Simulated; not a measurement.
# Ni2F6, r2SCAN: a self-consistent calculation at fixed positions

Program: an electronic-structure code (development build), plane waves with its own PAW datasets. The cell is a known structure type with other elements put in, at an estimated volume. It was generated, and needn't be a real material.

## Input

Lengths are in Å, energies in eV and positions fractional. Keys for the starting density, mixing and convergence are left out.

```yaml
crystal:
  lattice:
    - [2.28986111, 3.9661506, 0.0]
    - [-2.28986111, 3.9661506, 0.0]
    - [0.0, -2.64410007, 4.31796392]
  atoms:
    - { symbol: Ni, position: [0.0, 0.0, 0.0], spin: 2.0 }
    - { symbol: Ni, position: [0.5, 0.5, 0.5], spin: -2.0 }
    - { symbol: F, position: [0.908, 0.592, 0.75] }
    - { symbol: F, position: [0.25, 0.908, 0.75] }
    - { symbol: F, position: [0.592, 0.25, 0.75] }
    - { symbol: F, position: [0.092, 0.408, 0.25] }
    - { symbol: F, position: [0.75, 0.092, 0.25] }
    - { symbol: F, position: [0.408, 0.75, 0.25] }
kpoints:
  mp_grid: { grid: [5, 5, 4], shift: [0.5, 0.5, 0.0] }
magnetization:
  spin_polarized: true
scf:
  occupations: { method: fermi_dirac }
hamiltonian:
  pseudopotentials: { kind: paw }
  xc: r2scan
basis:
  ecutwfc: 500
```

## Result

- Free energy: -16547.1404 eV per cell, -2068.3926 eV per atom (its zero depends on the PAW datasets)
- Energy extrapolated to zero smearing: -16547.1129 eV per cell
- Valence electrons: 78
- k-points at the start of the run: 51
- Spin: collinear
- Total spin moment of the cell: about -2.0 μB

Electrons near each atom are the smooth valence density's integral over a sphere (radii in Å: Ni 1.38, F 0.96). The spheres may overlap, only waves up to 11 Å⁻¹ are summed, and the values aren't ionic charges. The spin moments are the program's own, from other spheres that don't overlap.

| Atom | Electrons | Spin moment, μB |
|---|---|---|
| Ni 1 | 18.70 | -0.92 |
| Ni 2 | 18.70 | -0.92 |
| F 3 | 6.74 | -0.01 |
| F 4 | 6.75 | -0.01 |
| F 5 | 6.75 | -0.01 |
| F 6 | 6.74 | -0.01 |
| F 7 | 6.75 | -0.01 |
| F 8 | 6.75 | -0.01 |

Long-wave Fourier components of the smooth valence density, as its integral over the cell times exp(-iG·r), in electrons:

| h k l | d, Å | Re | Im |
|---|---|---|---|
| 1 1 0 | 3.382 | 28.9 | 0.00 |
| 0 1 -1 | 3.382 | 28.9 | 0.00 |
| 1 0 -1 | 3.382 | 28.9 | 0.00 |
| 0 1 1 | 2.509 | 23.3 | 0.00 |
| 1 0 1 | 2.509 | 23.3 | 0.00 |
| 1 1 -2 | 2.509 | 23.3 | 0.00 |
| 1 2 -1 | 2.290 | 9.45 | 0.00 |
| 2 1 -1 | 2.290 | 9.45 | 0.00 |
| 1 -1 0 | 2.290 | 9.45 | 0.00 |
| 0 0 2 | 2.159 | -3.71 | 0.00 |
| 1 2 0 | 2.023 | 20.9 | 0.00 |
| 2 1 0 | 2.023 | -20.9 | 0.00 |
| 1 2 -2 | 2.023 | -20.9 | 0.00 |
| 2 1 -2 | 2.023 | 20.9 | 0.00 |

This state isn't known to be the ground state.
